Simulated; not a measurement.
# Se4Br4Sb4, PBE: a self-consistent calculation at fixed positions

Program: an electronic-structure code (development build), plane waves with its own PAW datasets. The cell is a slab in vacuum. It was generated, and needn't be a real material.

## Input

Lengths are in Å, energies in eV and positions fractional. Keys for the starting density, mixing and convergence are left out.

```yaml
crystal:
  lattice:
    - [8.393123, 0.0, 0.0]
    - [0.007688, 9.900385, 0.0]
    - [0.0, 0.0, 13.569119]
  atoms:
    - { symbol: Se, position: [0.83543, 0.107568, 0.226999] }
    - { symbol: Se, position: [0.181638, 0.926289, 0.060556] }
    - { symbol: Se, position: [0.329805, 0.406494, 0.214298] }
    - { symbol: Se, position: [0.70007, 0.569826, 0.088089] }
    - { symbol: Br, position: [0.501768, 0.854885, 0.205239] }
    - { symbol: Br, position: [0.529008, 0.159779, 0.07526] }
    - { symbol: Br, position: [0.998116, 0.668271, 0.232041] }
    - { symbol: Br, position: [0.99493, 0.344224, 0.083995] }
    - { symbol: Sb, position: [0.124561, 0.179103, 0.229529] }
    - { symbol: Sb, position: [0.869654, 0.851097, 0.080367] }
    - { symbol: Sb, position: [0.62066, 0.346295, 0.226364] }
    - { symbol: Sb, position: [0.35355, 0.654273, 0.074747] }
kpoints:
  mp_grid: { grid: [2, 2, 1], shift: [0.5, 0.0, 0.0] }
magnetization:
  spin_polarized: false
scf:
  occupations: { method: fermi_dirac, width: 0.0169 }
  lower_state_search: "off"
hamiltonian:
  pseudopotentials: { kind: paw }
  xc: pbe
basis:
  ecutwfc: 420
```

## Result

- Free energy: -58945.7756 eV per cell, -4912.1480 eV per atom (its zero depends on the PAW datasets)
- Energy extrapolated to zero smearing: -58945.7752 eV per cell
- Valence electrons: 152
- k-points at the start of the run: 2
- Spin: not polarised

Electrons near each atom are the smooth valence density's integral over a sphere (radii in Å: Se 1.40, Br 1.40, Sb 1.40). The spheres may overlap, only waves up to 11 Å⁻¹ are summed, and the values aren't ionic charges.

| Atom | Electrons |
|---|---|
| Se 1 | 14.89 |
| Se 2 | 14.76 |
| Se 3 | 14.93 |
| Se 4 | 14.72 |
| Br 5 | 5.92 |
| Br 6 | 5.96 |
| Br 7 | 5.93 |
| Br 8 | 5.97 |
| Sb 9 | 12.84 |
| Sb 10 | 12.71 |
| Sb 11 | 12.85 |
| Sb 12 | 12.68 |

Long-wave Fourier components of the smooth valence density, as its integral over the cell times exp(-iG·r), in electrons:

| h k l | d, Å | Re | Im |
|---|---|---|---|
| 0 0 1 | 13.569 | 77.6 | -107 |
| 0 1 0 | 9.900 | -1.82 | -6.13 |
| 1 0 0 | 8.393 | 3.03 | 0.75 |
| 0 1 1 | 7.998 | -18.7 | 21.0 |
| 0 1 -1 | 7.998 | 19.3 | 13.5 |
| 1 0 1 | 7.138 | 3.54 | -2.73 |
| 1 0 -1 | 7.138 | -1.94 | 0.32 |
| 0 0 2 | 6.785 | -25.0 | -77.1 |
| 1 1 0 | 6.405 | 29.0 | -0.54 |
| 1 -1 0 | 6.400 | 25.5 | -1.77 |
| 1 1 1 | 5.792 | 20.4 | -26.9 |
| 1 1 -1 | 5.792 | 9.95 | 11.5 |
| 1 -1 1 | 5.788 | 17.7 | -29.8 |
| 1 -1 -1 | 5.788 | 5.36 | 10.3 |

This state isn't known to be the ground state.
